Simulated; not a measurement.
# Rb2NaSiF6, PBE: a self-consistent calculation at fixed positions

Program: an electronic-structure code (development build), plane waves with its own PAW datasets. The cell is a known structure type with other elements put in, then strained and with its atoms displaced. It was generated, and needn't be a real material.

## Input

Lengths are in Å, energies in eV and positions fractional. Keys for the starting density, mixing and convergence are left out.

```yaml
crystal:
  lattice:
    - [0.090298, 4.03306, 4.173743]
    - [4.372798, -0.124457, 4.388498]
    - [4.224308, 4.099326, 0.024033]
  atoms:
    - { symbol: Rb, position: [0.23423, 0.25157, 0.242252] }
    - { symbol: Rb, position: [0.751933, 0.757054, 0.74906] }
    - { symbol: Na, position: [0.489379, 0.517742, 0.468747] }
    - { symbol: Si, position: [0.022483, 0.027601, 0.985733] }
    - { symbol: F, position: [0.757787, 0.258256, 0.201231] }
    - { symbol: F, position: [0.210603, 0.792227, 0.236879] }
    - { symbol: F, position: [0.237856, 0.780845, 0.769559] }
    - { symbol: F, position: [0.754706, 0.246336, 0.743927] }
    - { symbol: F, position: [0.243726, 0.220279, 0.759281] }
    - { symbol: F, position: [0.757739, 0.792992, 0.25506] }
kpoints:
  mp_grid: { grid: [4, 4, 4], shift: [0.5, 0.0, 0.5] }
magnetization:
  spin_polarized: false
scf:
  occupations: { method: cold, width: 0.0491 }
  lower_state_search: "off"
hamiltonian:
  pseudopotentials: { kind: paw }
  xc: pbe
basis:
  ecutwfc: 420
```

## Result

- Free energy: -13516.2480 eV per cell, -1351.6248 eV per atom (its zero depends on the PAW datasets)
- Energy extrapolated to zero smearing: -13516.2471 eV per cell
- Valence electrons: 73
- k-points at the start of the run: 32
- Spin: not polarised

Electrons near each atom are the smooth valence density's integral over a sphere (radii in Å: Rb 1.40, Na 1.40, Si 1.40, F 0.96). The spheres may overlap, only waves up to 11 Å⁻¹ are summed, and the values aren't ionic charges.

| Atom | Electrons |
|---|---|
| Rb 1 | 7.48 |
| Rb 2 | 7.48 |
| Na 3 | 8.49 |
| Si 4 | 4.30 |
| F 5 | 6.72 |
| F 6 | 6.75 |
| F 7 | 6.70 |
| F 8 | 6.68 |
| F 9 | 6.76 |
| F 10 | 6.68 |

Long-wave Fourier components of the smooth valence density, as its integral over the cell times exp(-iG·r), in electrons:

| h k l | d, Å | Re | Im |
|---|---|---|---|
| 0 1 0 | 5.053 | 0.44 | 0.07 |
| 1 1 1 | 4.856 | -0.35 | -1.78 |
| 0 0 1 | 4.827 | -1.98 | -1.04 |
| 1 0 0 | 4.725 | -1.78 | -0.37 |
| 1 1 0 | 4.261 | 10.5 | -2.02 |
| 0 1 1 | 4.248 | 10.2 | -0.97 |
| 1 0 1 | 4.125 | 10.0 | -0.36 |
| 1 2 1 | 3.095 | 6.92 | 2.09 |
| 0 1 -1 | 3.032 | 4.91 | -3.13 |
| 1 -1 0 | 2.977 | 5.39 | -1.67 |
| 1 1 2 | 2.942 | 4.91 | -0.62 |
| 1 0 -1 | 2.928 | 4.97 | -0.01 |
| 2 1 1 | 2.899 | 4.88 | 1.14 |
| 1 2 0 | 2.638 | -8.93 | 0.74 |

This state isn't known to be the ground state.
